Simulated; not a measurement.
# Sm4Cd7, r2SCAN: a self-consistent calculation at fixed positions

Program: an electronic-structure code (development build), plane waves with its own PAW datasets. The cell is a crystal's, with a point defect. It was generated, and needn't be a real material.

## Input

Lengths are in Å, energies in eV and positions fractional. Keys for the starting density, mixing and convergence are left out.

```yaml
crystal:
  lattice:
    - [2.46193, 4.30233, -6.886645]
    - [-2.466509, 4.279762, 3.427604]
    - [4.952547, -0.006408, 3.449654]
  atoms:
    - { symbol: Sm, position: [0.018748, 0.01869, 0.061286] }
    - { symbol: Sm, position: [0.486778, 0.530535, 0.479812] }
    - { symbol: Sm, position: [0.262092, 0.727042, 0.779491] }
    - { symbol: Sm, position: [0.765556, 0.279221, 0.278807] }
    - { symbol: Cd, position: [0.153547, 0.54753, 0.179142] }
    - { symbol: Cd, position: [0.371486, 0.232784, 0.903107] }
    - { symbol: Cd, position: [0.913548, 0.780989, 0.481289] }
    - { symbol: Cd, position: [0.091975, 0.185454, 0.542933] }
    - { symbol: Cd, position: [0.623314, 0.734564, 0.068046] }
    - { symbol: Cd, position: [0.339033, 0.97865, 0.325173] }
    - { symbol: Cd, position: [0.850423, 0.500585, 0.787174] }
kpoints:
  mp_grid: { grid: [3, 3, 3], shift: [0.0, 0.5, 0.0] }
magnetization:
  spin_polarized: false
scf:
  occupations: { method: fermi_dirac }
  lower_state_search: standard
hamiltonian:
  pseudopotentials: { kind: paw }
  xc: r2scan
basis:
  ecutwfc: 500
```

## Result

- Free energy: -90890.9250 eV per cell, -8262.8114 eV per atom (its zero depends on the PAW datasets)
- Energy extrapolated to zero smearing: -90890.6157 eV per cell
- Valence electrons: 204
- k-points at the start of the run: 14
- Spin: not polarised

Electrons near each atom are the smooth valence density's integral over a sphere (radii in Å: Sm 1.40, Cd 1.40). The spheres may overlap, only waves up to 11 Å⁻¹ are summed, and the values aren't ionic charges.

| Atom | Electrons |
|---|---|
| Sm 1 | 13.76 |
| Sm 2 | 13.72 |
| Sm 3 | 13.76 |
| Sm 4 | 13.70 |
| Cd 5 | 18.92 |
| Cd 6 | 18.81 |
| Cd 7 | 18.99 |
| Cd 8 | 18.98 |
| Cd 9 | 18.78 |
| Cd 10 | 18.87 |
| Cd 11 | 18.85 |

Long-wave Fourier components of the smooth valence density, as its integral over the cell times exp(-iG·r), in electrons:

| h k l | d, Å | Re | Im |
|---|---|---|---|
| 1 0 0 | 8.044 | 17.5 | -20.1 |
| 0 0 1 | 5.867 | -1.14 | -15.8 |
| 0 1 0 | 5.852 | -10.7 | 9.85 |
| 1 0 -1 | 5.379 | -15.7 | -4.49 |
| 1 -1 0 | 5.352 | 15.6 | -17.0 |
| 1 1 0 | 4.287 | -8.06 | -22.2 |
| 1 0 1 | 4.285 | -16.0 | 4.18 |
| 0 1 -1 | 4.284 | -11.2 | 17.3 |
| 1 -1 -1 | 4.160 | -22.4 | -1.99 |
| 2 0 0 | 4.022 | -4.01 | 17.0 |
| 0 1 1 | 4.015 | 0.27 | -13.2 |
| 1 1 -1 | 3.787 | -16.5 | 13.2 |
| 1 -1 1 | 3.776 | 7.74 | 15.5 |
| 2 0 -1 | 3.754 | 10.3 | -15.9 |

This state isn't known to be the ground state.
